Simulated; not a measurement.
# AsTeCa2, a composed functional: a self-consistent calculation at fixed positions

Program: an electronic-structure code (development build), plane waves with its own PAW datasets. The cell is disordered. It was generated, and needn't be a real material.

## Input

Lengths are in Å, energies in eV and positions fractional. Keys for the starting density, mixing and convergence are left out.

```yaml
crystal:
  lattice:
    - [6.245456, 0.806604, 1.100981]
    - [-0.17466, 4.722529, -0.262944]
    - [-0.436779, -1.084489, 3.981283]
  atoms:
    - { symbol: As, position: [0.759462, 0.131944, 0.004481] }
    - { symbol: Te, position: [0.001566, 0.825987, 0.383636] }
    - { symbol: Ca, position: [0.52836, 0.747826, 0.335862] }
    - { symbol: Ca, position: [0.228353, 0.199105, 0.001756] }
kpoints:
  mp_grid: { grid: [3, 4, 5], shift: [0.5, 0.0, 0.0] }
magnetization:
  spin_polarized: false
scf:
  occupations: { method: fermi_dirac, width: 0.0267 }
  lower_state_search: "off"
hamiltonian:
  pseudopotentials: { kind: paw }
  xc: { exchange: { pbe: 0.3, b88: 0.7 }, correlation: pbe }
basis:
  ecutwfc: 420
```

## Result

- Free energy: -15500.6648 eV per cell, -3875.1662 eV per atom (its zero depends on the PAW datasets)
- Energy extrapolated to zero smearing: -15500.6608 eV per cell
- Valence electrons: 51
- k-points at the start of the run: 31
- Spin: not polarised

Electrons near each atom are the smooth valence density's integral over a sphere (radii in Å: As 1.40, Te 1.40, Ca 1.40). The spheres may overlap, only waves up to 11 Å⁻¹ are summed, and the values aren't ionic charges.

| Atom | Electrons |
|---|---|
| As 1 | 13.95 |
| Te 2 | 14.17 |
| Ca 3 | 8.46 |
| Ca 4 | 8.48 |

Long-wave Fourier components of the smooth valence density, as its integral over the cell times exp(-iG·r), in electrons:

| h k l | d, Å | Re | Im |
|---|---|---|---|
| 1 0 0 | 6.362 | 7.64 | 6.62 |
| 0 1 0 | 4.480 | 16.1 | 2.17 |
| 0 0 1 | 3.938 | 6.50 | -13.9 |
| 1 1 0 | 3.837 | 7.22 | 7.79 |
| 0 1 -1 | 3.564 | -5.60 | -21.1 |
| 1 -1 0 | 3.510 | 4.35 | 3.38 |
| 1 0 1 | 3.438 | -2.07 | 2.51 |
| 1 0 -1 | 3.266 | -4.11 | 5.96 |
| 2 0 0 | 3.181 | -0.66 | -2.86 |
| 1 1 -1 | 3.140 | -1.13 | 2.87 |
| 1 -1 1 | 3.079 | -6.02 | 6.17 |
| 2 1 0 | 2.717 | -2.45 | 23.9 |
| 0 1 1 | 2.583 | 13.7 | -21.8 |
| 2 0 1 | 2.547 | -23.3 | -8.19 |

This state isn't known to be the ground state.
